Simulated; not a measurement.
# Rh19, PBE: a self-consistent calculation at fixed positions

Program: an electronic-structure code (development build), plane waves with its own PAW datasets. The system is an isolated atom, molecule or cluster in a periodic box.

## Input

Lengths are in Å, energies in eV and positions fractional. Keys for the starting density, mixing and convergence are left out.

```yaml
crystal:
  lattice:
    - [15.65982, 0.0, 0.0]
    - [0.0, 14.150314, 0.0]
    - [0.0, 0.0, 13.944016]
  atoms:
    - { symbol: Rh, position: [0.448070869, 0.689585733, 0.665989303] }
    - { symbol: Rh, position: [0.507134596, 0.681196085, 0.492967455] }
    - { symbol: Rh, position: [0.584519128, 0.590075415, 0.61958071] }
    - { symbol: Rh, position: [0.558754904, 0.673045245, 0.315006763] }
    - { symbol: Rh, position: [0.64353233, 0.579961534, 0.445541067] }
    - { symbol: Rh, position: [0.719507673, 0.499923901, 0.581678006] }
    - { symbol: Rh, position: [0.367383752, 0.596069422, 0.537963225] }
    - { symbol: Rh, position: [0.44909835, 0.513228608, 0.671006753] }
    - { symbol: Rh, position: [0.417435789, 0.579973748, 0.360666273] }
    - { symbol: Rh, position: [0.495944979, 0.503434036, 0.499932249] }
    - { symbol: Rh, position: [0.580204437, 0.407227663, 0.626528797] }
    - { symbol: Rh, position: [0.553686195, 0.489848334, 0.315599012] }
    - { symbol: Rh, position: [0.63480874, 0.405329256, 0.458194945] }
    - { symbol: Rh, position: [0.280492327, 0.502707963, 0.407862831] }
    - { symbol: Rh, position: [0.364724155, 0.414762231, 0.54671041] }
    - { symbol: Rh, position: [0.44535698, 0.327342347, 0.684993237] }
    - { symbol: Rh, position: [0.4200979, 0.403696425, 0.366461873] }
    - { symbol: Rh, position: [0.49888876, 0.317461629, 0.500321535] }
    - { symbol: Rh, position: [0.546456371, 0.310414267, 0.333606297] }
kpoints:
  mp_grid: { grid: [1, 1, 1], shift: [0.0, 0.0, 0.0] }
magnetization:
  spin_polarized: false
scf:
  occupations: { method: gaussian, width: 0.0486 }
  lower_state_search: "off"
hamiltonian:
  pseudopotentials: { kind: paw }
  xc: pbe
total_charge: 1
basis:
  ecutwfc: 420
```

## Result

- Free energy: -121618.3250 eV per cell, -6400.9645 eV per atom (its zero depends on the PAW datasets)
- Energy extrapolated to zero smearing: -121618.2652 eV per cell
- Valence electrons: 322
- k-points at the start of the run: 1
- Spin: not polarised

Electrons near each atom are the smooth valence density's integral over a sphere (radii in Å: Rh 1.40). The spheres may overlap, only waves up to 11 Å⁻¹ are summed, and the values aren't ionic charges.

| Atom | Electrons |
|---|---|
| Rh 1 | 16.08 |
| Rh 2 | 16.28 |
| Rh 3 | 16.39 |
| Rh 4 | 16.01 |
| Rh 5 | 16.29 |
| Rh 6 | 16.10 |
| Rh 7 | 16.36 |
| Rh 8 | 16.38 |
| Rh 9 | 16.31 |
| Rh 10 | 16.77 |
| Rh 11 | 16.34 |
| Rh 12 | 16.26 |
| Rh 13 | 16.36 |
| Rh 14 | 16.03 |
| Rh 15 | 16.27 |
| Rh 16 | 16.01 |
| Rh 17 | 16.37 |
| Rh 18 | 16.36 |
| Rh 19 | 16.20 |

Long-wave Fourier components of the smooth valence density, as its integral over the cell times exp(-iG·r), in electrons:

| h k l | d, Å | Re | Im |
|---|---|---|---|
| 1 0 0 | 15.660 | -252 | 1.25 |
| 0 1 0 | 14.150 | -236 | -1.12 |
| 0 0 1 | 13.944 | -231 | -5.33 |
| 1 1 0 | 10.499 | 177 | 0.75 |
| 1 -1 0 | 10.499 | 176 | -2.66 |
| 1 0 1 | 10.414 | 177 | 1.73 |
| 1 0 -1 | 10.414 | 173 | -5.44 |
| 0 1 1 | 9.932 | 173 | 5.36 |
| 0 1 -1 | 9.932 | 174 | -4.00 |
| 1 1 1 | 8.387 | -117 | -1.43 |
| 1 1 -1 | 8.387 | -134 | 2.26 |
| 1 -1 1 | 8.387 | -118 | -1.65 |
| 1 -1 -1 | 8.387 | -128 | 6.73 |
| 2 0 0 | 7.830 | 116 | -0.44 |

This state isn't known to be the ground state.
